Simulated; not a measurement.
# F6CoSn, r2SCAN +U: a self-consistent calculation at fixed positions

Program: an electronic-structure code (development build), plane waves with its own PAW datasets. The cell is strained, with displaced atoms. It was generated, and needn't be a real material.

## Input

Lengths are in Å, energies in eV and positions fractional. Keys for the starting density, mixing and convergence are left out.

```yaml
crystal:
  lattice:
    - [5.230166, -0.004681, 0.001595]
    - [-2.619137, 4.536138, -0.00171]
    - [0.004124, -3.023468, 4.670778]
  atoms:
    - { symbol: F, position: [0.426844, 0.24443, 0.250889] }
    - { symbol: F, position: [0.980982, 0.396402, 0.231535] }
    - { symbol: F, position: [0.835329, 0.837251, 0.245799] }
    - { symbol: F, position: [0.562883, 0.752884, 0.772903] }
    - { symbol: F, position: [0.977676, 0.547898, 0.747283] }
    - { symbol: F, position: [0.184326, 0.141833, 0.750642] }
    - { symbol: Co, position: [0.497481, 0.991573, 0.512998] }
    - { symbol: Sn, position: [0.008366, 0.013434, 0.019656] }
kpoints:
  mp_grid: { grid: [4, 5, 4], shift: [0.0, 0.0, 0.5] }
magnetization:
  spin_polarized: true
scf:
  occupations: { method: fermi_dirac }
hamiltonian:
  pseudopotentials: { kind: paw }
  xc: r2scan
  hubbard:
    projectors: all-electron-ortho-atomic
    sites: [{ species: Co, l: d, u_eff: 6.28 }]
basis:
  ecutwfc: 500
```

## Result

- Free energy: -16028.2872 eV per cell, -2003.5359 eV per atom (its zero depends on the PAW datasets)
- Energy extrapolated to zero smearing: -16028.2872 eV per cell
- Valence electrons: 73
- k-points at the start of the run: 40
- Spin: collinear
- Total spin moment of the cell: about 3.0 μB

Electrons near each atom are the smooth valence density's integral over a sphere (radii in Å: F 0.96, Co 1.39, Sn 1.40). The spheres may overlap, only waves up to 11 Å⁻¹ are summed, and the values aren't ionic charges. The spin moments are the program's own, from other spheres that don't overlap.

| Atom | Electrons | Spin moment, μB |
|---|---|---|
| F 1 | 6.74 | 0.00 |
| F 2 | 6.78 | 0.00 |
| F 3 | 6.78 | 0.00 |
| F 4 | 6.71 | 0.00 |
| F 5 | 6.70 | 0.01 |
| F 6 | 6.74 | 0.01 |
| Co 7 | 15.20 | 2.82 |
| Sn 8 | 13.07 | 0.00 |

Eigenvalues of the Hubbard occupation matrices (spin up; spin down):

- Co 7 3d: 1.00 1.00 1.00 1.00 1.00; 0.01 0.03 0.03 1.00 1.00

Long-wave Fourier components of the smooth valence density, as the integral over the cell of the density times exp(-iG·r), in electrons:

| h k l | d, Å | Re | Im |
|---|---|---|---|
| 0 0 1 | 4.670 | -2.15 | -0.07 |
| 0 1 -1 | 4.314 | 3.84 | -0.39 |
| 1 -1 0 | 4.313 | 2.28 | -0.15 |
| 1 0 0 | 4.308 | 2.88 | 0.19 |
| 1 -1 1 | 3.808 | 18.8 | -2.03 |
| 0 1 0 | 3.805 | 19.4 | -1.51 |
| 1 0 -1 | 3.802 | 16.9 | 3.28 |
| 0 1 -2 | 2.772 | 23.6 | 4.09 |
| 1 -1 -1 | 2.771 | 22.5 | 3.49 |
| 1 0 1 | 2.771 | 24.0 | -2.31 |
| 1 -2 1 | 2.619 | 7.72 | 0.28 |
| 2 -1 0 | 2.615 | 5.53 | -2.18 |
| 1 1 -1 | 2.615 | 4.06 | 1.57 |
| 1 -1 2 | 2.384 | -9.72 | 3.13 |

This state isn't known to be the ground state.
